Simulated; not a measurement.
# PSiO4, Hartree-Fock: a self-consistent calculation at fixed positions

Program: an electronic-structure code (development build), plane waves with its own PAW datasets. The cell is a known structure type with other elements put in, at an estimated volume. It was generated, and needn't be a real material.

## Input

Lengths are in Å, energies in eV and positions fractional. Keys for the starting density, mixing and convergence are left out.

```yaml
crystal:
  lattice:
    - [0.0, 4.530462, 0.0]
    - [4.530462, 0.0, 0.0]
    - [2.265231, 2.265231, -3.472099]
  atoms:
    - { symbol: P, position: [0.0, 0.0, 0.0] }
    - { symbol: Si, position: [0.75, 0.25, 0.5] }
    - { symbol: O, position: [0.391, 0.269, 0.738] }
    - { symbol: O, position: [0.731, 0.129, 0.262] }
    - { symbol: O, position: [0.871, 0.993, 0.738] }
    - { symbol: O, position: [0.007, 0.609, 0.262] }
kpoints:
  mp_grid: { grid: [3, 3, 3], shift: [0, 0, 0] }
magnetization:
  spin_polarized: false
scf:
  occupations: { method: cold, width: 0.0281 }
hamiltonian:
  pseudopotentials: { kind: paw }
  xc: hf
basis:
  ecutwfc: 420
```

## Result

The hybrid ran on the mesh above. Its free energy and density were then corrected to a 5×5×5 mesh, by adding the change that a PBE run showed between the two meshes.

- Free energy: -3602.2494 eV per cell, -600.3749 eV per atom (its zero depends on the PAW datasets)
- Valence electrons: 33
- k-points at the start of the run: 6
- Spin: not polarised

Electrons near each atom are the smooth valence density's integral over a sphere (radii in Å: P 1.39, Si 1.40, O 0.95). The spheres may overlap, only waves up to 11 Å⁻¹ are summed, and the values aren't ionic charges.

| Atom | Electrons |
|---|---|
| P 1 | 8.14 |
| Si 2 | 9.75 |
| O 3 | 6.18 |
| O 4 | 6.18 |
| O 5 | 6.18 |
| O 6 | 6.18 |

Long-wave Fourier components of the smooth valence density, as its integral over the cell times exp(-iG·r), in electrons:

| h k l | d, Å | Re | Im |
|---|---|---|---|
| 0 1 0 | 3.794 | 6.09 | -6.73 |
| 0 1 1 | 3.794 | 6.09 | 6.73 |
| 1 0 0 | 3.794 | 6.09 | 6.73 |
| 1 0 1 | 3.794 | 6.09 | -6.73 |
| 0 0 1 | 3.472 | -0.93 | 0.00 |
| 1 1 1 | 3.204 | -0.25 | 0.00 |
| 1 -1 0 | 3.204 | -0.25 | 0.00 |
| 1 1 0 | 2.354 | 1.07 | 11.5 |
| 1 1 2 | 2.354 | 1.07 | -11.5 |
| 1 -1 1 | 2.354 | 1.07 | 11.5 |
| 1 -1 -1 | 2.354 | 1.07 | -11.5 |
| 0 2 1 | 2.265 | -7.41 | 0.00 |
| 2 0 1 | 2.265 | -7.41 | 0.00 |
| 0 1 2 | 2.061 | -2.69 | 2.81 |

This state isn't known to be the ground state.
